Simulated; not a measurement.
# Pb2CaCd2, r2SCAN: a self-consistent calculation at fixed positions

Program: an electronic-structure code (development build), plane waves with its own PAW datasets. The cell is a known structure type with other elements put in, at an estimated volume. It was generated, and needn't be a real material.

## Input

Lengths are in Å, energies in eV and positions fractional. Keys for the starting density, mixing and convergence are left out.

```yaml
crystal:
  lattice:
    - [0.0, 4.820371, 0.0]
    - [4.820371, 0.0, 0.0]
    - [2.410185, 2.410185, -6.211523]
  atoms:
    - { symbol: Pb, position: [0.386, 0.386, 0.228] }
    - { symbol: Pb, position: [0.614, 0.614, 0.772] }
    - { symbol: Ca, position: [0.0, 0.0, 0.0] }
    - { symbol: Cd, position: [0.75, 0.25, 0.5] }
    - { symbol: Cd, position: [0.25, 0.75, 0.5] }
kpoints:
  mp_grid: { grid: [4, 4, 3], shift: [0.5, 0.5, 0.0] }
magnetization:
  spin_polarized: false
scf:
  occupations: { method: fermi_dirac }
  lower_state_search: "off"
hamiltonian:
  pseudopotentials: { kind: paw }
  xc: r2scan
basis:
  ecutwfc: 500
```

## Result

- Free energy: -42200.5945 eV per cell, -8440.1189 eV per atom (its zero depends on the PAW datasets)
- Energy extrapolated to zero smearing: -42200.5653 eV per cell
- Valence electrons: 78
- k-points at the start of the run: 16
- Spin: not polarised

Electrons near each atom are the smooth valence density's integral over a sphere (radii in Å: Pb 1.40, Ca 1.40, Cd 1.40). The spheres may overlap, only waves up to 11 Å⁻¹ are summed, and the values aren't ionic charges.

| Atom | Electrons |
|---|---|
| Pb 1 | 12.19 |
| Pb 2 | 12.19 |
| Ca 3 | 8.25 |
| Cd 4 | 18.73 |
| Cd 5 | 18.73 |

Long-wave Fourier components of the smooth valence density, as its integral over the cell times exp(-iG·r), in electrons:

| h k l | d, Å | Re | Im |
|---|---|---|---|
| 0 0 1 | 6.212 | -24.5 | 0.00 |
| 0 1 0 | 4.494 | -8.45 | 0.00 |
| 1 0 0 | 4.494 | -8.45 | 0.00 |
| 0 1 1 | 4.494 | -8.44 | 0.00 |
| 1 0 1 | 4.494 | -8.44 | 0.00 |
| 1 -1 0 | 3.409 | -6.15 | 0.00 |
| 1 1 1 | 3.409 | -6.17 | 0.00 |
| 0 1 -1 | 3.141 | 14.3 | 0.00 |
| 1 0 -1 | 3.141 | 14.3 | 0.00 |
| 0 1 2 | 3.141 | 14.3 | 0.00 |
| 1 0 2 | 3.141 | 14.3 | 0.00 |
| 0 0 2 | 3.106 | 18.1 | 0.00 |
| 1 1 0 | 2.988 | 34.4 | 0.00 |
| 1 1 2 | 2.988 | 34.4 | 0.00 |

This state isn't known to be the ground state.
